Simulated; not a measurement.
# Sn4Ru4Gd4, PBE: a self-consistent calculation at fixed positions

Program: an electronic-structure code (development build), plane waves with its own PAW datasets. The cell is a known structure type with other elements put in, then strained and with its atoms displaced. It was generated, and needn't be a real material.

## Input

Lengths are in Å, energies in eV and positions fractional. Keys for the starting density, mixing and convergence are left out.

```yaml
crystal:
  lattice:
    - [7.258103, -0.005795, -0.023761]
    - [-0.003681, 4.6606, 0.053064]
    - [-0.025959, 0.091261, 8.16872]
  atoms:
    - { symbol: Sn, position: [0.29322, 0.251627, 0.426514] }
    - { symbol: Sn, position: [0.174224, 0.754277, 0.906737] }
    - { symbol: Sn, position: [0.781395, 0.28737, 0.087871] }
    - { symbol: Sn, position: [0.717244, 0.730103, 0.571845] }
    - { symbol: Ru, position: [0.206706, 0.236904, 0.104654] }
    - { symbol: Ru, position: [0.292526, 0.736414, 0.58822] }
    - { symbol: Ru, position: [0.726511, 0.260012, 0.409137] }
    - { symbol: Ru, position: [0.813939, 0.74469, 0.916014] }
    - { symbol: Gd, position: [0.011044, 0.271431, 0.695767] }
    - { symbol: Gd, position: [0.52029, 0.785105, 0.191197] }
    - { symbol: Gd, position: [0.485195, 0.247859, 0.792003] }
    - { symbol: Gd, position: [0.008925, 0.719138, 0.306568] }
kpoints:
  mp_grid: { grid: [3, 4, 3], shift: [0.0, 0.0, 0.0] }
magnetization:
  spin_polarized: false
scf:
  occupations: { method: fermi_dirac }
  lower_state_search: "off"
hamiltonian:
  pseudopotentials: { kind: paw }
  xc: pbe
basis:
  ecutwfc: 420
```

## Result

- Free energy: -84916.5874 eV per cell, -7076.3823 eV per atom (its zero depends on the PAW datasets)
- Energy extrapolated to zero smearing: -84914.8843 eV per cell
- Valence electrons: 192
- k-points at the start of the run: 19
- Spin: not polarised

Electrons near each atom are the smooth valence density's integral over a sphere (radii in Å: Sn 1.40, Ru 1.40, Gd 1.40). The spheres may overlap, only waves up to 11 Å⁻¹ are summed, and the values aren't ionic charges.

| Atom | Electrons |
|---|---|
| Sn 1 | 12.44 |
| Sn 2 | 12.43 |
| Sn 3 | 12.46 |
| Sn 4 | 12.40 |
| Ru 5 | 14.96 |
| Ru 6 | 15.08 |
| Ru 7 | 15.09 |
| Ru 8 | 15.10 |
| Gd 9 | 15.89 |
| Gd 10 | 15.83 |
| Gd 11 | 15.81 |
| Gd 12 | 15.87 |

Long-wave Fourier components of the smooth valence density, as its integral over the cell times exp(-iG·r), in electrons:

| h k l | d, Å | Re | Im |
|---|---|---|---|
| 0 0 1 | 8.167 | -2.97 | -0.95 |
| 1 0 0 | 7.258 | 6.09 | -0.39 |
| 1 0 -1 | 5.443 | -0.68 | 0.86 |
| 1 0 1 | 5.408 | 9.11 | 3.38 |
| 0 1 0 | 4.660 | -6.37 | -0.26 |
| 0 1 1 | 4.087 | 6.49 | 0.09 |
| 0 0 2 | 4.083 | -0.55 | -2.54 |
| 0 1 -1 | 4.009 | 1.40 | 3.80 |
| 1 -1 0 | 3.924 | -3.62 | -7.79 |
| 1 1 0 | 3.918 | -9.75 | -0.46 |
| 2 0 0 | 3.629 | -21.3 | -2.05 |
| 1 0 -2 | 3.569 | 8.75 | -1.89 |
| 1 -1 -1 | 3.568 | 3.64 | -8.29 |
| 1 1 1 | 3.554 | -10.6 | 3.73 |

This state isn't known to be the ground state.
